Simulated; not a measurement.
# Hf2Hg4, r2SCAN: a self-consistent calculation at fixed positions

Program: an electronic-structure code (development build), plane waves with its own PAW datasets. The cell is a known structure type with other elements put in, at an estimated volume, with no exact symmetry. It was generated, and needn't be a real material.

## Input

Lengths are in Å, energies in eV and positions fractional. Keys for the starting density, mixing and convergence are left out.

```yaml
crystal:
  lattice:
    - [0.03708465, 4.06619435, 4.0918884]
    - [4.1897654, -0.03384487, 4.16281791]
    - [4.20212004, 4.1494785, -0.0461995]
  atoms:
    - { symbol: Hf, position: [0.990965, 0.004719, 0.978573] }
    - { symbol: Hf, position: [0.251429, 0.23504, 0.242742] }
    - { symbol: Hg, position: [0.63313, 0.608519, 0.657881] }
    - { symbol: Hg, position: [0.14836, 0.643509, 0.544238] }
    - { symbol: Hg, position: [0.593532, 0.660305, 0.147879] }
    - { symbol: Hg, position: [0.59499, 0.152749, 0.608866] }
kpoints:
  mp_grid: { grid: [4, 4, 4], shift: [0.0, 0.5, 0.5] }
magnetization:
  spin_polarized: false
scf:
  occupations: { method: cold, width: 0.1148 }
  lower_state_search: "off"
hamiltonian:
  pseudopotentials: { kind: paw }
  xc: r2scan
basis:
  ecutwfc: 500
```

## Result

- Free energy: -86774.7543 eV per cell, -14462.4591 eV per atom (its zero depends on the PAW datasets)
- Energy extrapolated to zero smearing: -86774.7583 eV per cell
- Valence electrons: 132
- k-points at the start of the run: 32
- Spin: not polarised

Electrons near each atom are the smooth valence density's integral over a sphere (radii in Å: Hf 1.40, Hg 1.40). The spheres may overlap, only waves up to 11 Å⁻¹ are summed, and the values aren't ionic charges.

| Atom | Electrons |
|---|---|
| Hf 1 | 23.56 |
| Hf 2 | 23.57 |
| Hg 3 | 18.65 |
| Hg 4 | 18.77 |
| Hg 5 | 18.75 |
| Hg 6 | 18.65 |

Long-wave Fourier components of the smooth valence density, as its integral over the cell times exp(-iG·r), in electrons:

| h k l | d, Å | Re | Im |
|---|---|---|---|
| 0 0 1 | 4.848 | -5.23 | -3.25 |
| 0 1 0 | 4.828 | 1.44 | 1.44 |
| 1 1 1 | 4.775 | -0.22 | -1.76 |
| 1 0 0 | 4.719 | -6.97 | -3.07 |
| 0 1 1 | 4.177 | 11.0 | -0.53 |
| 1 1 0 | 4.149 | 4.28 | -1.70 |
| 1 0 1 | 4.123 | -6.14 | 3.30 |
| 0 1 -1 | 2.967 | 31.5 | -1.03 |
| 1 2 1 | 2.953 | 32.5 | 4.29 |
| 1 1 2 | 2.952 | 30.8 | 27.2 |
| 1 0 -1 | 2.935 | 36.8 | 4.11 |
| 1 -1 0 | 2.917 | 33.2 | -1.20 |
| 2 1 1 | 2.884 | 32.7 | 10.9 |
| 0 1 2 | 2.525 | 23.1 | 29.0 |

This state isn't known to be the ground state.
